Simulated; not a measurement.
# Ti8Pd, r2SCAN: a self-consistent calculation at fixed positions

Program: an electronic-structure code (development build), plane waves with its own PAW datasets. The system is an isolated atom, molecule or cluster in a periodic box.

## Input

Lengths are in Å, energies in eV and positions fractional. Keys for the starting density, mixing and convergence are left out.

```yaml
crystal:
  lattice:
    - [14.201596, 0.0, 0.0]
    - [0.0, 14.201596, 0.0]
    - [0.0, 0.0, 14.201596]
  atoms:
    - { symbol: Ti, position: [0.394497386, 0.394497386, 0.394497386] }
    - { symbol: Ti, position: [0.394497386, 0.394497386, 0.605502614] }
    - { symbol: Ti, position: [0.394497386, 0.605502614, 0.394497386] }
    - { symbol: Ti, position: [0.394497386, 0.605502614, 0.605502614] }
    - { symbol: Ti, position: [0.605502614, 0.394497386, 0.394497386] }
    - { symbol: Ti, position: [0.605502614, 0.394497386, 0.605502614] }
    - { symbol: Ti, position: [0.605502614, 0.605502614, 0.394497386] }
    - { symbol: Ti, position: [0.605502614, 0.605502614, 0.605502614] }
    - { symbol: Pd, position: [0.5, 0.5, 0.5] }
kpoints:
  mp_grid: { grid: [1, 1, 1], shift: [0.0, 0.0, 0.0] }
magnetization:
  spin_polarized: false
scf:
  occupations: { method: fermi_dirac, width: 0.0559 }
  lower_state_search: "off"
hamiltonian:
  pseudopotentials: { kind: paw }
  xc: r2scan
basis:
  ecutwfc: 500
```

## Result

- Free energy: -26995.1011 eV per cell, -2999.4557 eV per atom (its zero depends on the PAW datasets)
- Energy extrapolated to zero smearing: -26995.0768 eV per cell
- Valence electrons: 114
- k-points at the start of the run: 1
- Spin: not polarised

Electrons near each atom are the smooth valence density's integral over a sphere (radii in Å: Ti 1.40, Pd 1.40). The spheres may overlap, only waves up to 11 Å⁻¹ are summed, and the values aren't ionic charges.

| Atom | Electrons |
|---|---|
| Ti 1 | 10.58 |
| Ti 2 | 10.58 |
| Ti 3 | 10.58 |
| Ti 4 | 10.58 |
| Ti 5 | 10.58 |
| Ti 6 | 10.58 |
| Ti 7 | 10.58 |
| Ti 8 | 10.58 |
| Pd 9 | 17.68 |

Long-wave Fourier components of the smooth valence density, as its integral over the cell times exp(-iG·r), in electrons:

| h k l | d, Å | Re | Im |
|---|---|---|---|
| 0 0 1 | 14.202 | -91.3 | 0.00 |
| 0 1 0 | 14.202 | -91.3 | 0.00 |
| 1 0 0 | 14.202 | -91.3 | 0.00 |
| 0 1 1 | 10.042 | 73.8 | 0.00 |
| 0 1 -1 | 10.042 | 73.8 | 0.00 |
| 1 0 1 | 10.042 | 73.8 | 0.00 |
| 1 0 -1 | 10.042 | 73.8 | 0.00 |
| 1 1 0 | 10.042 | 73.8 | 0.00 |
| 1 -1 0 | 10.042 | 73.8 | 0.00 |
| 1 1 1 | 8.199 | -60.3 | 0.00 |
| 1 1 -1 | 8.199 | -60.3 | 0.00 |
| 1 -1 1 | 8.199 | -60.3 | 0.00 |
| 1 -1 -1 | 8.199 | -60.3 | 0.00 |
| 0 0 2 | 7.101 | 38.4 | 0.00 |

This state isn't known to be the ground state.
